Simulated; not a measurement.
# In6Hg, a composed functional: a self-consistent calculation at fixed positions

Program: an electronic-structure code (development build), plane waves with its own PAW datasets. The cell is a known structure type with other elements put in, then strained and with its atoms displaced. It was generated, and needn't be a real material.

## Input

Lengths are in Å, energies in eV and positions fractional. Keys for the starting density, mixing and convergence are left out.

```yaml
crystal:
  lattice:
    - [-0.040123, 6.054969, 0.061091]
    - [5.634212, -0.040123, 0.138197]
    - [2.65887, 2.946342, -5.508614]
  atoms:
    - { symbol: In, position: [0.719812, 0.275995, 0.54146] }
    - { symbol: Hg, position: [0.01956, 0.011958, 0.012867] }
    - { symbol: In, position: [0.351496, 0.421475, 0.735286] }
    - { symbol: In, position: [0.613916, 0.116, 0.27313] }
    - { symbol: In, position: [0.900462, 0.851233, 0.743974] }
    - { symbol: In, position: [0.159526, 0.624424, 0.2468] }
    - { symbol: In, position: [0.515097, 0.523203, 0.975893] }
kpoints:
  mp_grid: { grid: [4, 4, 3], shift: [0.5, 0.0, 0.5] }
magnetization:
  spin_polarized: false
scf:
  occupations: { method: methfessel_paxton, width: 0.0125 }
  lower_state_search: "off"
hamiltonian:
  pseudopotentials: { kind: paw }
  xc: { exchange: r2scan, correlation: pbe }
basis:
  ecutwfc: 500
```

## Result

- Free energy: -47488.7079 eV per cell, -6784.1011 eV per atom (its zero depends on the PAW datasets)
- Energy extrapolated to zero smearing: -47488.7079 eV per cell
- Valence electrons: 98
- k-points at the start of the run: 24
- Spin: not polarised

Electrons near each atom are the smooth valence density's integral over a sphere (radii in Å: In 1.40, Hg 1.40). The spheres may overlap, only waves up to 11 Å⁻¹ are summed, and the values aren't ionic charges.

| Atom | Electrons |
|---|---|
| In 1 | 11.76 |
| Hg 2 | 18.88 |
| In 3 | 11.77 |
| In 4 | 11.54 |
| In 5 | 11.56 |
| In 6 | 11.64 |
| In 7 | 11.96 |

Long-wave Fourier components of the smooth valence density, as its integral over the cell times exp(-iG·r), in electrons:

| h k l | d, Å | Re | Im |
|---|---|---|---|
| 0 0 1 | 5.602 | 14.7 | 3.10 |
| 1 0 0 | 5.374 | 4.22 | 5.10 |
| 1 0 1 | 5.279 | 6.95 | -10.8 |
| 0 1 0 | 5.132 | 1.95 | -6.25 |
| 0 1 1 | 4.933 | 6.63 | 4.87 |
| 1 -1 0 | 4.152 | 14.9 | -0.42 |
| 1 1 1 | 4.093 | 14.8 | -4.62 |
| 1 1 0 | 3.387 | 31.8 | 28.4 |
| 1 -1 1 | 3.371 | 30.7 | 32.1 |
| 1 -1 -1 | 3.302 | 27.6 | -26.9 |
| 1 1 2 | 3.228 | 25.6 | -39.7 |
| 1 0 -1 | 3.209 | 9.84 | -9.72 |
| 0 1 -1 | 3.185 | 6.49 | 13.8 |
| 1 0 2 | 3.148 | 4.42 | 4.05 |

This state isn't known to be the ground state.
